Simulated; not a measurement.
# Bi2W2O8, r2SCAN: a self-consistent calculation at fixed positions

Program: an electronic-structure code (development build), plane waves with its own PAW datasets. The cell is a known structure type with other elements put in, at an estimated volume. It was generated, and needn't be a real material.

## Input

Lengths are in Å, energies in eV and positions fractional. Keys for the starting density, mixing and convergence are left out.

```yaml
crystal:
  lattice:
    - [0.0, 5.54083409, 0.0]
    - [5.54083409, 0.0, 0.0]
    - [2.77041704, 2.77041704, -6.10344777]
  atoms:
    - { symbol: Bi, position: [0.875, 0.625, 0.75] }
    - { symbol: Bi, position: [0.125, 0.375, 0.25] }
    - { symbol: W, position: [0.375, 0.125, 0.75] }
    - { symbol: W, position: [0.625, 0.875, 0.25] }
    - { symbol: O, position: [0.157, 0.2817, 0.9142] }
    - { symbol: O, position: [0.7817, 0.9288, 0.4142] }
    - { symbol: O, position: [0.4288, 0.8041, 0.9142] }
    - { symbol: O, position: [0.3041, 0.657, 0.4142] }
    - { symbol: O, position: [0.843, 0.7183, 0.0858] }
    - { symbol: O, position: [0.2183, 0.0712, 0.5858] }
    - { symbol: O, position: [0.5712, 0.1959, 0.0858] }
    - { symbol: O, position: [0.6959, 0.343, 0.5858] }
kpoints:
  mp_grid: { grid: [4, 4, 3], shift: [0.0, 0.0, 0.5] }
magnetization:
  spin_polarized: false
scf:
  occupations: { method: fermi_dirac }
  lower_state_search: "off"
hamiltonian:
  pseudopotentials: { kind: paw }
  xc: r2scan
basis:
  ecutwfc: 500
```

## Result

- Free energy: -50164.7906 eV per cell, -4180.3992 eV per atom (its zero depends on the PAW datasets)
- Energy extrapolated to zero smearing: -50164.6876 eV per cell
- Valence electrons: 106
- k-points at the start of the run: 26
- Spin: not polarised

Electrons near each atom are the smooth valence density's integral over a sphere (radii in Å: Bi 1.40, W 1.40, O 0.95). The spheres may overlap, only waves up to 11 Å⁻¹ are summed, and the values aren't ionic charges.

| Atom | Electrons |
|---|---|
| Bi 1 | 12.40 |
| Bi 2 | 12.40 |
| W 3 | 13.63 |
| W 4 | 13.63 |
| O 5 | 5.72 |
| O 6 | 5.72 |
| O 7 | 5.72 |
| O 8 | 5.72 |
| O 9 | 5.72 |
| O 10 | 5.72 |
| O 11 | 5.72 |
| O 12 | 5.72 |

Long-wave Fourier components of the smooth valence density, as its integral over the cell times exp(-iG·r), in electrons:

| h k l | d, Å | Re | Im |
|---|---|---|---|
| 0 1 0 | 5.045 | 4.21 | 0.00 |
| 1 0 0 | 5.045 | -4.21 | 0.00 |
| 0 1 1 | 5.045 | 4.21 | 0.00 |
| 1 0 1 | 5.045 | 4.21 | 0.00 |
| 1 1 0 | 3.297 | -33.6 | 0.00 |
| 1 1 2 | 3.297 | 33.6 | 0.00 |
| 1 -1 1 | 3.297 | 33.6 | 0.00 |
| 1 -1 -1 | 3.297 | -33.6 | 0.00 |
| 0 1 -1 | 3.280 | -7.06 | 0.00 |
| 1 0 -1 | 3.280 | -7.06 | 0.00 |
| 0 1 2 | 3.280 | -7.06 | 0.00 |
| 1 0 2 | 3.280 | 7.06 | 0.00 |
| 0 0 2 | 3.052 | -13.4 | 0.00 |
| 0 2 1 | 2.770 | 8.35 | 0.00 |

This state isn't known to be the ground state.
